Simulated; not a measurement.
# HfLi2F6, PBE: a self-consistent calculation at fixed positions

Program: an electronic-structure code (development build), plane waves with its own PAW datasets. The cell matches entry 4331655 of the Crystallography Open Database, at 1.012 times its volume per atom.

## Input

Lengths are in Å, energies in eV and positions fractional. Keys for the starting density, mixing and convergence are left out.

```yaml
crystal:
  lattice:
    - [2.497288, 4.325427, 0.0]
    - [-2.497288, 4.325427, 0.0]
    - [0.0, 0.0, 4.663365]
  atoms:
    - { symbol: Hf, position: [0.0, 0.0, 0.0] }
    - { symbol: Li, position: [0.3333, 0.3334, 0.5] }
    - { symbol: Li, position: [0.6667, 0.6666, 0.5] }
    - { symbol: F, position: [0.0, 0.3278, 0.2554] }
    - { symbol: F, position: [0.6722, 0.0, 0.2554] }
    - { symbol: F, position: [0.3278, 0.6722, 0.2554] }
    - { symbol: F, position: [0.6722, 0.3278, 0.7446] }
    - { symbol: F, position: [0.3278, 0.0, 0.7446] }
    - { symbol: F, position: [0.0, 0.6722, 0.7446] }
kpoints:
  mp_grid: { grid: [4, 4, 4], shift: [0.0, 0.0, 0.0] }
magnetization:
  spin_polarized: false
scf:
  occupations: { method: fermi_dirac, width: 0.0157 }
  lower_state_search: "off"
hamiltonian:
  pseudopotentials: { kind: paw }
  xc: pbe
basis:
  ecutwfc: 420
```

## Result

- Free energy: -20995.2189 eV per cell, -2332.8021 eV per atom (its zero depends on the PAW datasets)
- Energy extrapolated to zero smearing: -20995.2189 eV per cell
- Valence electrons: 74
- k-points at the start of the run: 24
- Spin: not polarised

Electrons near each atom are the smooth valence density's integral over a sphere (radii in Å: Hf 1.40, Li 1.40, F 0.96). The spheres may overlap, only waves up to 11 Å⁻¹ are summed, and the values aren't ionic charges.

| Atom | Electrons |
|---|---|
| Hf 1 | 24.36 |
| Li 2 | 3.40 |
| Li 3 | 3.40 |
| F 4 | 6.75 |
| F 5 | 6.75 |
| F 6 | 6.75 |
| F 7 | 6.75 |
| F 8 | 6.75 |
| F 9 | 6.75 |

Long-wave Fourier components of the smooth valence density, as its integral over the cell times exp(-iG·r), in electrons:

| h k l | d, Å | Re | Im |
|---|---|---|---|
| 0 0 1 | 4.663 | 15.4 | 0.00 |
| 0 1 0 | 4.325 | 19.2 | 0.00 |
| 1 0 0 | 4.325 | 19.2 | 0.00 |
| 1 1 0 | 4.325 | 19.2 | 0.00 |
| 0 1 1 | 3.171 | 19.7 | 0.00 |
| 0 1 -1 | 3.171 | 19.7 | 0.00 |
| 1 1 1 | 3.171 | 19.7 | 0.00 |
| 1 1 -1 | 3.171 | 19.7 | 0.00 |
| 1 0 1 | 3.171 | 19.7 | 0.00 |
| 1 0 -1 | 3.171 | 19.7 | 0.00 |
| 1 2 0 | 2.497 | 3.89 | 0.00 |
| 1 -1 0 | 2.497 | 3.89 | 0.00 |
| 2 1 0 | 2.497 | 3.89 | 0.00 |
| 0 0 2 | 2.332 | -10.2 | 0.00 |

This state isn't known to be the ground state.
